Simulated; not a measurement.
# H2Eu2Sr, PBE +U: a self-consistent calculation at fixed positions

Program: an electronic-structure code (development build), plane waves with its own PAW datasets. The cell is a known structure type with other elements put in, then strained and with its atoms displaced. It was generated, and needn't be a real material.

## Input

Lengths are in Å, energies in eV and positions fractional. Keys for the starting density, mixing and convergence are left out.

```yaml
crystal:
  lattice:
    - [2.58566, 4.673057, 0.035024]
    - [-2.608771, 4.6864, 0.018564]
    - [0.017173, 0.03228, 5.625298]
  atoms:
    - { symbol: H, position: [0.343355, 0.330243, 0.101085] }
    - { symbol: H, position: [0.662337, 0.657423, 0.900971] }
    - { symbol: Eu, position: [0.339733, 0.340122, 0.461082] }
    - { symbol: Eu, position: [0.665388, 0.664435, 0.550746] }
    - { symbol: Sr, position: [0.012726, 0.999027, 0.009559] }
kpoints:
  mp_grid: { grid: [4, 4, 3], shift: [0.0, 0.5, 0.0] }
magnetization:
  spin_polarized: true
scf:
  occupations: { method: fermi_dirac, width: 0.0134 }
hamiltonian:
  pseudopotentials: { kind: paw }
  xc: pbe
  hubbard: { projectors: atomic, sites: [{ species: Eu, l: f, u_eff: 2.15 }] }
basis:
  ecutwfc: 420
```

## Result

- Free energy: -21107.0482 eV per cell, -4221.4096 eV per atom (its zero depends on the PAW datasets)
- Energy extrapolated to zero smearing: -21107.0472 eV per cell
- Valence electrons: 46
- k-points at the start of the run: 24
- Spin: collinear
- Total spin moment of the cell: about 16.0 μB

Electrons near each atom are the smooth valence density's integral over a sphere (radii in Å: H 0.66, Eu 1.40, Sr 1.40). The spheres may overlap, only waves up to 11 Å⁻¹ are summed, and the values aren't ionic charges. The spin moments are the program's own, from other spheres that don't overlap.

| Atom | Electrons | Spin moment, μB |
|---|---|---|
| H 1 | 0.63 | 0.00 |
| H 2 | 0.65 | 0.00 |
| Eu 3 | 15.02 | 6.43 |
| Eu 4 | 15.03 | 6.37 |
| Sr 5 | 7.93 | 0.08 |

Long-wave Fourier components of the smooth valence density, as its integral over the cell times exp(-iG·r), in electrons:

| h k l | d, Å | Re | Im |
|---|---|---|---|
| 0 0 1 | 5.625 | -17.9 | 0.54 |
| 1 1 0 | 4.679 | -5.79 | -0.17 |
| 0 1 0 | 4.551 | -7.69 | 0.20 |
| 1 0 0 | 4.532 | -7.66 | -0.30 |
| 1 1 1 | 3.618 | 21.1 | -1.77 |
| 1 1 -1 | 3.577 | 7.99 | -0.10 |
| 1 0 1 | 3.548 | 9.45 | -1.02 |
| 0 1 1 | 3.538 | 9.58 | -0.64 |
| 0 1 -1 | 3.538 | 21.9 | 0.74 |
| 1 0 -1 | 3.510 | 21.6 | 0.24 |
| 0 0 2 | 2.812 | 20.5 | -1.68 |
| 1 2 0 | 2.680 | 23.0 | -0.97 |
| 2 1 0 | 2.668 | 22.8 | -1.42 |
| 1 -1 0 | 2.597 | 22.3 | -0.44 |

This state isn't known to be the ground state.
